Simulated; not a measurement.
# LiBr6GdCs2, PBE +U: a self-consistent calculation at fixed positions

Program: an electronic-structure code (development build), plane waves with its own PAW datasets. The cell is a known structure type with other elements put in, at an estimated volume. It was generated, and needn't be a real material.

## Input

Lengths are in Å, energies in eV and positions fractional. Keys for the starting density, mixing and convergence are left out.

```yaml
crystal:
  lattice:
    - [0.0, 5.63114219, 5.63114219]
    - [5.63114219, 0.0, 5.63114219]
    - [5.63114219, 5.63114219, 0.0]
  atoms:
    - { symbol: Li, position: [0.5, 0.5, 0.5] }
    - { symbol: Br, position: [0.7554, 0.2446, 0.2446] }
    - { symbol: Br, position: [0.2446, 0.7554, 0.2446] }
    - { symbol: Br, position: [0.2446, 0.7554, 0.7554] }
    - { symbol: Br, position: [0.7554, 0.2446, 0.7554] }
    - { symbol: Br, position: [0.2446, 0.2446, 0.7554] }
    - { symbol: Br, position: [0.7554, 0.7554, 0.2446] }
    - { symbol: Gd, position: [0.0, 0.0, 0.0] }
    - { symbol: Cs, position: [0.25, 0.25, 0.25] }
    - { symbol: Cs, position: [0.75, 0.75, 0.75] }
kpoints:
  mp_grid: { grid: [3, 3, 3], shift: [0.0, 0.0, 0.0] }
magnetization:
  spin_polarized: true
scf:
  occupations: { method: fermi_dirac }
hamiltonian:
  pseudopotentials: { kind: paw }
  xc: pbe
  hubbard: { projectors: atomic, sites: [{ species: Gd, l: f, u_eff: 4.84 }] }
basis:
  ecutwfc: 420
```

## Result

- Free energy: -37595.5373 eV per cell, -3759.5537 eV per atom (its zero depends on the PAW datasets)
- Energy extrapolated to zero smearing: -37595.5373 eV per cell
- Valence electrons: 81
- k-points at the start of the run: 4
- Spin: collinear
- Total spin moment of the cell: about 7.0 μB

Electrons near each atom are the smooth valence density's integral over a sphere (radii in Å: Li 1.40, Br 1.40, Gd 1.40, Cs 1.40). The spheres may overlap, only waves up to 11 Å⁻¹ are summed, and the values aren't ionic charges. The spin moments are the program's own, from other spheres that don't overlap.

| Atom | Electrons | Spin moment, μB |
|---|---|---|
| Li 1 | 2.34 | 0.00 |
| Br 2 | 6.13 | -0.01 |
| Br 3 | 6.13 | -0.01 |
| Br 4 | 6.13 | -0.01 |
| Br 5 | 6.13 | -0.01 |
| Br 6 | 6.13 | -0.01 |
| Br 7 | 6.13 | -0.01 |
| Gd 8 | 15.69 | 6.97 |
| Cs 9 | 6.67 | 0.00 |
| Cs 10 | 6.67 | 0.00 |

Eigenvalues of the Hubbard occupation matrices (spin up; spin down):

- Gd 8 4f: 1.00 1.00 1.00 1.00 1.00 1.00 1.00; 0.00 0.01 0.01 0.01 0.02 0.02 0.02

Long-wave Fourier components of the smooth valence density, as its integral over the cell times exp(-iG·r), in electrons:

| h k l | d, Å | Re | Im |
|---|---|---|---|
| 1 1 1 | 6.502 | 14.2 | 0.00 |
| 0 1 0 | 6.502 | 14.2 | 0.00 |
| 1 0 0 | 6.502 | 14.2 | 0.00 |
| 0 0 1 | 6.502 | 14.2 | 0.00 |
| 0 1 1 | 5.631 | 15.6 | 0.00 |
| 1 0 1 | 5.631 | 15.6 | 0.00 |
| 1 1 0 | 5.631 | 15.6 | 0.00 |
| 1 1 2 | 3.982 | 15.2 | 0.00 |
| 1 -1 0 | 3.982 | 15.2 | 0.00 |
| 0 1 -1 | 3.982 | 15.2 | 0.00 |
| 1 0 -1 | 3.982 | 15.2 | 0.00 |
| 1 2 1 | 3.982 | 15.2 | 0.00 |
| 2 1 1 | 3.982 | 15.2 | 0.00 |
| 0 2 1 | 3.396 | 9.27 | 0.00 |

This state isn't known to be the ground state.
